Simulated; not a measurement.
# PrTe6AgP2, PBE: a self-consistent calculation at fixed positions

Program: an electronic-structure code (development build), plane waves with its own PAW datasets. The cell is a known structure type with other elements put in, then strained and with its atoms displaced. It was generated, and needn't be a real material.

## Input

Lengths are in Å, energies in eV and positions fractional. Keys for the starting density, mixing and convergence are left out.

```yaml
crystal:
  lattice:
    - [7.296561, 0.164412, 0.238367]
    - [3.505391, -6.091501, -0.000139]
    - [2.073903, -0.092336, -7.033578]
  atoms:
    - { symbol: Pr, position: [0.350238, 0.329574, 0.004681] }
    - { symbol: Te, position: [0.393825, 0.655085, 0.732699] }
    - { symbol: Te, position: [0.96514, 0.644979, 0.254342] }
    - { symbol: Ag, position: [0.637053, 0.687097, 0.013004] }
    - { symbol: Te, position: [0.724416, 0.054236, 0.746881] }
    - { symbol: Te, position: [0.258035, 0.037231, 0.23816] }
    - { symbol: P, position: [0.062439, 0.007415, 0.835153] }
    - { symbol: P, position: [0.963544, 0.010314, 0.153891] }
    - { symbol: Te, position: [0.563158, 0.308417, 0.259058] }
    - { symbol: Te, position: [0.141442, 0.296162, 0.740442] }
kpoints:
  mp_grid: { grid: [3, 3, 3], shift: [0.0, 0.0, 0.0] }
magnetization:
  spin_polarized: false
scf:
  occupations: { method: fermi_dirac }
  lower_state_search: "off"
hamiltonian:
  pseudopotentials: { kind: paw }
  xc: pbe
basis:
  ecutwfc: 420
```

## Result

- Free energy: -57916.2049 eV per cell, -5791.6205 eV per atom (its zero depends on the PAW datasets)
- Energy extrapolated to zero smearing: -57916.0529 eV per cell
- Valence electrons: 138
- k-points at the start of the run: 14
- Spin: not polarised

Electrons near each atom are the smooth valence density's integral over a sphere (radii in Å: Pr 1.40, Te 1.40, Ag 1.40, P 1.39). The spheres may overlap, only waves up to 11 Å⁻¹ are summed, and the values aren't ionic charges.

| Atom | Electrons |
|---|---|
| Pr 1 | 10.82 |
| Te 2 | 14.11 |
| Te 3 | 14.08 |
| Ag 4 | 17.83 |
| Te 5 | 14.10 |
| Te 6 | 14.22 |
| P 7 | 4.73 |
| P 8 | 4.56 |
| Te 9 | 14.16 |
| Te 10 | 14.23 |

Long-wave Fourier components of the smooth valence density, as its integral over the cell times exp(-iG·r), in electrons:

| h k l | d, Å | Re | Im |
|---|---|---|---|
| 0 0 1 | 7.094 | 29.9 | -1.67 |
| 1 0 0 | 6.274 | -14.3 | -7.15 |
| 0 1 0 | 6.166 | -2.55 | -5.33 |
| 1 1 0 | 5.987 | -6.94 | 2.70 |
| 1 0 1 | 5.267 | -9.11 | 1.22 |
| 1 1 1 | 5.211 | -6.93 | 0.34 |
| 0 1 1 | 4.742 | -2.71 | 8.37 |
| 0 1 -1 | 4.570 | -6.88 | 4.40 |
| 1 0 -1 | 4.283 | -13.4 | 7.37 |
| 1 1 -1 | 4.127 | -10.1 | -14.7 |
| 1 -1 0 | 3.639 | 22.3 | 1.31 |
| 0 0 2 | 3.547 | -44.5 | -6.64 |
| 2 1 1 | 3.536 | 29.2 | -0.23 |
| 2 1 0 | 3.529 | -35.4 | 6.93 |

This state isn't known to be the ground state.
